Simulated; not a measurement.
# PtMn3NSb2Na2Ti2O, a composed functional +U: a self-consistent calculation at fixed positions

Program: an electronic-structure code (development build), plane waves with its own PAW datasets. The cell is a stack of two films. It was generated, and needn't be a real material.

## Input

Lengths are in Å, energies in eV and positions fractional. Keys for the starting density, mixing and convergence are left out.

```yaml
crystal:
  lattice:
    - [4.088867, -0.028215, -0.071131]
    - [-0.028215, 4.008995, -0.030203]
    - [-0.226896, -0.096343, 13.1078]
  atoms:
    - { symbol: Pt, position: [0.625119, 0.456008, 0.220026] }
    - { symbol: Mn, position: [0.089142, 0.929237, 0.220863], spin: 4.5 }
    - { symbol: Mn, position: [0.607588, 0.975906, 0.075391], spin: 4.5 }
    - { symbol: Mn, position: [0.073967, 0.469607, 0.071853], spin: 4.5 }
    - { symbol: "N", position: [0.109328, 0.975725, 0.072527] }
    - { symbol: Sb, position: [0.377451, 0.194401, 0.467094] }
    - { symbol: Sb, position: [0.369035, 0.179489, 0.792908] }
    - { symbol: Na, position: [0.857352, 0.669789, 0.871986] }
    - { symbol: Na, position: [0.843733, 0.648557, 0.389403] }
    - { symbol: Ti, position: [0.868064, 0.185052, 0.637065], spin: 1.0 }
    - { symbol: Ti, position: [0.349393, 0.668395, 0.632998], spin: 1.0 }
    - { symbol: O, position: [0.847264, 0.662273, 0.632307] }
kpoints:
  mp_grid: { grid: [5, 5, 2], shift: [0.5, 0.5, 0.5] }
magnetization:
  spin_polarized: true
scf:
  occupations: { method: fermi_dirac, width: 0.1401 }
hamiltonian:
  pseudopotentials: { kind: paw }
  xc:
    exchange: { pbe: { weight: 1.0, kappa: 1.039, mu: 0.1281 } }
    correlation: { pbe: 1.0 }
  hubbard: { projectors: atomic, sites: [{ species: Ti, l: d, u_eff: 5.04 }] }
basis:
  ecutwfc: 420
```

## Result

- Free energy: -45613.2728 eV per cell, -3801.1061 eV per atom (its zero depends on the PAW datasets)
- Energy extrapolated to zero smearing: -45613.0944 eV per cell
- Valence electrons: 146
- k-points at the start of the run: 25
- Spin: collinear
- Total spin moment of the cell: about 6.5 μB

Electrons near each atom are the smooth valence density's integral over a sphere (radii in Å: Pt 1.40, Mn 1.40, N 1.02, Sb 1.40, Na 1.40, Ti 1.40, O 0.95). The spheres may overlap, only waves up to 11 Å⁻¹ are summed, and the values aren't ionic charges. The spin moments are the program's own, from other spheres that don't overlap.

| Atom | Electrons | Spin moment, μB |
|---|---|---|
| Pt 1 | 16.92 | 0.15 |
| Mn 2 | 14.33 | 3.22 |
| Mn 3 | 14.43 | 3.17 |
| Mn 4 | 14.52 | -3.05 |
| N 5 | 4.94 | -0.02 |
| Sb 6 | 13.17 | -0.18 |
| Sb 7 | 13.26 | -0.17 |
| Na 8 | 8.35 | -0.02 |
| Na 9 | 8.57 | 0.00 |
| Ti 10 | 11.23 | 0.89 |
| Ti 11 | 11.12 | 0.97 |
| O 12 | 5.80 | -0.11 |

Long-wave Fourier components of the smooth valence density, as its integral over the cell times exp(-iG·r), in electrons:

| h k l | d, Å | Re | Im |
|---|---|---|---|
| 0 0 1 | 13.101 | 6.22 | -13.3 |
| 0 0 2 | 6.550 | -9.77 | -34.4 |
| 0 0 3 | 4.367 | -8.90 | -8.62 |
| 1 0 0 | 4.087 | 2.07 | 2.48 |
| 0 1 0 | 4.008 | -1.15 | -2.34 |
| 1 0 -1 | 3.941 | 1.12 | 6.92 |
| 1 0 1 | 3.863 | 13.6 | -1.95 |
| 0 1 -1 | 3.849 | -1.37 | 3.28 |
| 0 1 1 | 3.817 | 9.22 | 6.23 |
| 1 0 -2 | 3.523 | 1.75 | 1.97 |
| 0 1 -2 | 3.442 | 1.41 | 1.80 |
| 1 0 2 | 3.414 | 0.70 | -7.55 |
| 0 1 2 | 3.396 | 3.33 | -4.61 |
| 0 0 4 | 3.275 | -12.2 | -3.76 |

This state isn't known to be the ground state.
